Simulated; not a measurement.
# Rh16Sn16, PBE: a self-consistent calculation at fixed positions

Program: an electronic-structure code (development build), plane waves with its own PAW datasets. The cell is disordered. It was generated, and needn't be a real material.

## Input

Lengths are in Å, energies in eV and positions fractional. Keys for the starting density, mixing and convergence are left out.

```yaml
crystal:
  lattice:
    - [8.00862, 0.512256, -0.791166]
    - [-2.774979, 7.987077, 1.595116]
    - [-1.246716, -0.402276, 8.965965]
  atoms:
    - { symbol: Rh, position: [0.239709, 0.995914, 0.921414] }
    - { symbol: Rh, position: [0.339873, 0.044673, 0.317962] }
    - { symbol: Rh, position: [0.0597, 0.813164, 0.700696] }
    - { symbol: Rh, position: [0.11349, 0.034875, 0.488015] }
    - { symbol: Rh, position: [0.376723, 0.213124, 0.648679] }
    - { symbol: Rh, position: [0.901835, 0.01163, 0.243838] }
    - { symbol: Rh, position: [0.096934, 0.607018, 0.385891] }
    - { symbol: Rh, position: [0.364235, 0.81531, 0.17724] }
    - { symbol: Rh, position: [0.546274, 0.209057, 0.940288] }
    - { symbol: Rh, position: [0.783854, 0.459083, 0.044996] }
    - { symbol: Rh, position: [0.694846, 0.965049, 0.001308] }
    - { symbol: Rh, position: [0.622894, 0.061733, 0.53566] }
    - { symbol: Rh, position: [0.663947, 0.825665, 0.408371] }
    - { symbol: Rh, position: [0.207599, 0.339981, 0.371236] }
    - { symbol: Rh, position: [0.483729, 0.535656, 0.522729] }
    - { symbol: Rh, position: [0.574436, 0.430924, 0.304059] }
    - { symbol: Sn, position: [0.628763, 0.714648, 0.865461] }
    - { symbol: Sn, position: [0.795032, 0.576941, 0.752308] }
    - { symbol: Sn, position: [0.869284, 0.988575, 0.761567] }
    - { symbol: Sn, position: [0.967779, 0.759015, 0.97194] }
    - { symbol: Sn, position: [0.439707, 0.591453, 0.066088] }
    - { symbol: Sn, position: [0.815207, 0.692895, 0.211469] }
    - { symbol: Sn, position: [0.748976, 0.225355, 0.288321] }
    - { symbol: Sn, position: [0.979109, 0.255406, 0.557696] }
    - { symbol: Sn, position: [0.174727, 0.217658, 0.089218] }
    - { symbol: Sn, position: [0.712812, 0.356337, 0.58625] }
    - { symbol: Sn, position: [0.402139, 0.447258, 0.796867] }
    - { symbol: Sn, position: [0.920908, 0.30289, 0.8501] }
    - { symbol: Sn, position: [0.170147, 0.570428, 0.84372] }
    - { symbol: Sn, position: [0.376963, 0.790477, 0.531281] }
    - { symbol: Sn, position: [0.127216, 0.535419, 0.124982] }
    - { symbol: Sn, position: [0.448345, 0.935012, 0.766935] }
kpoints:
  mp_grid: { grid: [3, 3, 2], shift: [0.0, 0.5, 0.5] }
magnetization:
  spin_polarized: false
scf:
  occupations: { method: fermi_dirac }
  lower_state_search: "off"
hamiltonian:
  pseudopotentials: { kind: paw }
  xc: pbe
basis:
  ecutwfc: 420
```

## Result

- Free energy: -198812.2675 eV per cell, -6212.8834 eV per atom (its zero depends on the PAW datasets)
- Energy extrapolated to zero smearing: -198811.8122 eV per cell
- Valence electrons: 496
- k-points at the start of the run: 9
- Spin: not polarised

Electrons near each atom are the smooth valence density's integral over a sphere (radii in Å: Rh 1.40, Sn 1.40). The spheres may overlap, only waves up to 11 Å⁻¹ are summed, and the values aren't ionic charges.

| Atom | Electrons |
|---|---|
| Rh 1 | 16.28 |
| Rh 2 | 16.18 |
| Rh 3 | 16.54 |
| Rh 4 | 16.38 |
| Rh 5 | 16.37 |
| Rh 6 | 16.36 |
| Rh 7 | 16.17 |
| Rh 8 | 16.16 |
| Rh 9 | 16.25 |
| Rh 10 | 16.52 |
| Rh 11 | 16.44 |
| Rh 12 | 16.59 |
| Rh 13 | 16.09 |
| Rh 14 | 16.29 |
| Rh 15 | 16.42 |
| Rh 16 | 16.38 |
| Sn 17 | 13.05 |
| Sn 18 | 12.86 |
| Sn 19 | 12.60 |
| Sn 20 | 12.87 |
| Sn 21 | 12.79 |
| Sn 22 | 12.51 |
| Sn 23 | 12.41 |
| Sn 24 | 12.56 |
| Sn 25 | 12.31 |
| Sn 26 | 12.81 |
| Sn 27 | 12.70 |
| Sn 28 | 12.61 |
| Sn 29 | 12.86 |
| Sn 30 | 12.60 |
| Sn 31 | 12.81 |
| Sn 32 | 12.73 |

Long-wave Fourier components of the smooth valence density, as the integral over the cell of the density times exp(-iG·r), in electrons:

| h k l | d, Å | Re | Im |
|---|---|---|---|
| 0 0 1 | 8.730 | -3.91 | 2.27 |
| 0 1 0 | 8.192 | 8.95 | 3.21 |
| 1 0 0 | 7.593 | -19.8 | 2.65 |
| 1 -1 0 | 6.413 | 2.16 | -8.29 |
| 0 1 1 | 6.401 | -13.4 | 30.8 |
| 1 0 -1 | 6.380 | 17.3 | 18.0 |
| 1 -1 -1 | 5.984 | -31.2 | -8.32 |
| 0 1 -1 | 5.623 | -13.2 | 15.4 |
| 1 0 1 | 5.244 | 8.74 | 9.18 |
| 1 1 0 | 4.989 | 3.44 | -1.50 |
| 1 -1 1 | 4.615 | 11.4 | -14.3 |
| 1 1 -1 | 4.428 | -7.62 | 3.06 |
| 0 0 2 | 4.365 | 8.36 | 26.5 |
| 1 1 1 | 4.242 | -22.9 | 9.91 |

This state isn't known to be the ground state.
